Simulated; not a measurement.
# Te4CdAl2BaSm2NiO5, PBE: a self-consistent calculation at fixed positions

Program: an electronic-structure code (development build), plane waves with its own PAW datasets. The cell is a stack of two films. It was generated, and needn't be a real material.

## Input

Lengths are in Å, energies in eV and positions fractional. Keys for the starting density, mixing and convergence are left out.

```yaml
crystal:
  lattice:
    - [6.018162, 0.008502, -0.005896]
    - [2.999861, -6.467891, -0.003809]
    - [-0.009675, 0.001304, 9.871302]
  atoms:
    - { symbol: Te, position: [0.539861, 0.187806, 0.1038] }
    - { symbol: Te, position: [0.693946, 0.984091, 0.562421] }
    - { symbol: Te, position: [0.943874, 0.389571, 0.391452] }
    - { symbol: Te, position: [0.214228, 0.768496, 0.24439] }
    - { symbol: Cd, position: [0.030978, 0.665562, 0.469424] }
    - { symbol: Al, position: [0.953935, 0.869459, 0.047773] }
    - { symbol: Al, position: [0.651983, 0.465476, 0.180378] }
    - { symbol: Ba, position: [0.600652, 0.770753, 0.822351] }
    - { symbol: Sm, position: [0.289969, 0.415775, 0.739931] }
    - { symbol: Sm, position: [0.926047, 0.149195, 0.894232] }
    - { symbol: Ni, position: [0.059023, 0.898881, 0.657496] }
    - { symbol: O, position: [0.658789, 0.163228, 0.704712] }
    - { symbol: O, position: [0.153065, 0.136684, 0.698835] }
    - { symbol: O, position: [0.521936, 0.415962, 0.953119] }
    - { symbol: O, position: [0.052308, 0.42017, 0.941871] }
    - { symbol: O, position: [0.080995, 0.800252, 0.801728] }
kpoints:
  mp_grid: { grid: [4, 3, 2], shift: [0.5, 0.5, 0.0] }
magnetization:
  spin_polarized: false
scf:
  occupations: { method: fermi_dirac }
  lower_state_search: "off"
hamiltonian:
  pseudopotentials: { kind: paw }
  xc: pbe
basis:
  ecutwfc: 420
```

## Result

- Free energy: -68354.4595 eV per cell, -4272.1537 eV per atom (its zero depends on the PAW datasets)
- Energy extrapolated to zero smearing: -68353.6786 eV per cell
- Valence electrons: 180
- k-points at the start of the run: 12
- Spin: not polarised

Electrons near each atom are the smooth valence density's integral over a sphere (radii in Å: Te 1.40, Cd 1.40, Al 1.40, Ba 1.40, Sm 1.40, Ni 1.38, O 0.95). The spheres may overlap, only waves up to 11 Å⁻¹ are summed, and the values aren't ionic charges.

| Atom | Electrons |
|---|---|
| Te 1 | 14.21 |
| Te 2 | 14.70 |
| Te 3 | 14.26 |
| Te 4 | 14.26 |
| Cd 5 | 19.21 |
| Al 6 | 2.31 |
| Al 7 | 2.01 |
| Ba 8 | 7.37 |
| Sm 9 | 13.71 |
| Sm 10 | 13.92 |
| Ni 11 | 19.10 |
| O 12 | 5.80 |
| O 13 | 5.55 |
| O 14 | 5.57 |
| O 15 | 5.47 |
| O 16 | 5.82 |

Long-wave Fourier components of the smooth valence density, as its integral over the cell times exp(-iG·r), in electrons:

| h k l | d, Å | Re | Im |
|---|---|---|---|
| 0 0 1 | 9.871 | -13.8 | 32.3 |
| 0 1 0 | 6.472 | 9.69 | 0.29 |
| 1 0 0 | 5.463 | 38.9 | -6.35 |
| 1 1 0 | 5.451 | 18.9 | 42.1 |
| 0 1 -1 | 5.413 | -8.64 | -48.3 |
| 0 1 1 | 5.412 | 4.75 | -8.52 |
| 0 0 2 | 4.936 | -5.73 | -0.85 |
| 1 0 -1 | 4.783 | -31.5 | -9.22 |
| 1 0 1 | 4.777 | -29.4 | 9.18 |
| 1 1 -1 | 4.776 | 25.6 | -20.0 |
| 1 1 1 | 4.768 | 3.94 | -6.29 |
| 0 1 -2 | 3.925 | -9.21 | 28.9 |
| 0 1 2 | 3.924 | -6.26 | -40.8 |
| 1 0 -2 | 3.665 | 10.5 | 4.45 |

This state isn't known to be the ground state.
